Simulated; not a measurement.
# Si4N4C4Ca2, r2SCAN: a self-consistent calculation at fixed positions

Program: an electronic-structure code (development build), plane waves with its own PAW datasets. The cell is a known structure type with other elements put in, at an estimated volume. It was generated, and needn't be a real material.

## Input

Lengths are in Å, energies in eV and positions fractional. Keys for the starting density, mixing and convergence are left out.

```yaml
crystal:
  lattice:
    - [4.660402, 3.113073, 0.0]
    - [4.660402, -3.113073, 0.0]
    - [0.10918, 0.0, -7.628473]
  atoms:
    - { symbol: Si, position: [0.7378, 0.8571, 0.32446] }
    - { symbol: Si, position: [0.1429, 0.2622, 0.17554] }
    - { symbol: Si, position: [0.2622, 0.1429, 0.67554] }
    - { symbol: Si, position: [0.8571, 0.7378, 0.82446] }
    - { symbol: "N", position: [0.7714, 0.3418, 0.5504] }
    - { symbol: "N", position: [0.6582, 0.2286, 0.9496] }
    - { symbol: "N", position: [0.2286, 0.6582, 0.4496] }
    - { symbol: "N", position: [0.3418, 0.7714, 0.0504] }
    - { symbol: C, position: [0.9764, 0.256, 0.6015] }
    - { symbol: C, position: [0.744, 0.0236, 0.8985] }
    - { symbol: C, position: [0.0236, 0.744, 0.3985] }
    - { symbol: C, position: [0.256, 0.9764, 0.1015] }
    - { symbol: Ca, position: [0.59235, 0.40765, 0.25] }
    - { symbol: Ca, position: [0.40765, 0.59235, 0.75] }
kpoints:
  mp_grid: { grid: [4, 4, 3], shift: [0.0, 0.0, 0.5] }
magnetization:
  spin_polarized: false
scf:
  occupations: { method: fermi_dirac, width: 0.0291 }
  lower_state_search: "off"
hamiltonian:
  pseudopotentials: { kind: paw }
  xc: r2scan
basis:
  ecutwfc: 500
```

## Result

- Free energy: -8735.5225 eV per cell, -623.9659 eV per atom (its zero depends on the PAW datasets)
- Energy extrapolated to zero smearing: -8735.5137 eV per cell
- Valence electrons: 72
- k-points at the start of the run: 17
- Spin: not polarised

Electrons near each atom are the smooth valence density's integral over a sphere (radii in Å: Si 1.40, N 1.02, C 1.06, Ca 1.40). The spheres may overlap, only waves up to 11 Å⁻¹ are summed, and the values aren't ionic charges.

| Atom | Electrons |
|---|---|
| Si 1 | 3.85 |
| Si 2 | 3.85 |
| Si 3 | 3.85 |
| Si 4 | 3.85 |
| N 5 | 5.43 |
| N 6 | 5.43 |
| N 7 | 5.43 |
| N 8 | 5.43 |
| C 9 | 5.08 |
| C 10 | 5.08 |
| C 11 | 5.08 |
| C 12 | 5.08 |
| Ca 13 | 8.52 |
| Ca 14 | 8.52 |

Long-wave Fourier components of the smooth valence density, as its integral over the cell times exp(-iG·r), in electrons:

| h k l | d, Å | Re | Im |
|---|---|---|---|
| 0 1 0 | 5.177 | -7.70 | 0.00 |
| 1 0 0 | 5.177 | -7.70 | 0.00 |
| 1 1 0 | 4.660 | 21.4 | 0.00 |
| 0 1 1 | 4.300 | 9.10 | 0.00 |
| 1 0 1 | 4.300 | -9.10 | 0.00 |
| 0 1 -1 | 4.268 | 8.82 | 0.00 |
| 1 0 -1 | 4.268 | -8.82 | 0.00 |
| 0 0 2 | 3.814 | -1.67 | 0.00 |
| 1 -1 0 | 3.113 | -6.15 | 0.00 |
| 0 1 2 | 3.083 | 1.15 | 0.00 |
| 1 0 2 | 3.083 | 1.15 | 0.00 |
| 0 1 -2 | 3.059 | 14.2 | 0.00 |
| 1 0 -2 | 3.059 | 14.2 | 0.00 |
| 1 1 2 | 2.973 | -16.1 | 0.00 |

This state isn't known to be the ground state.
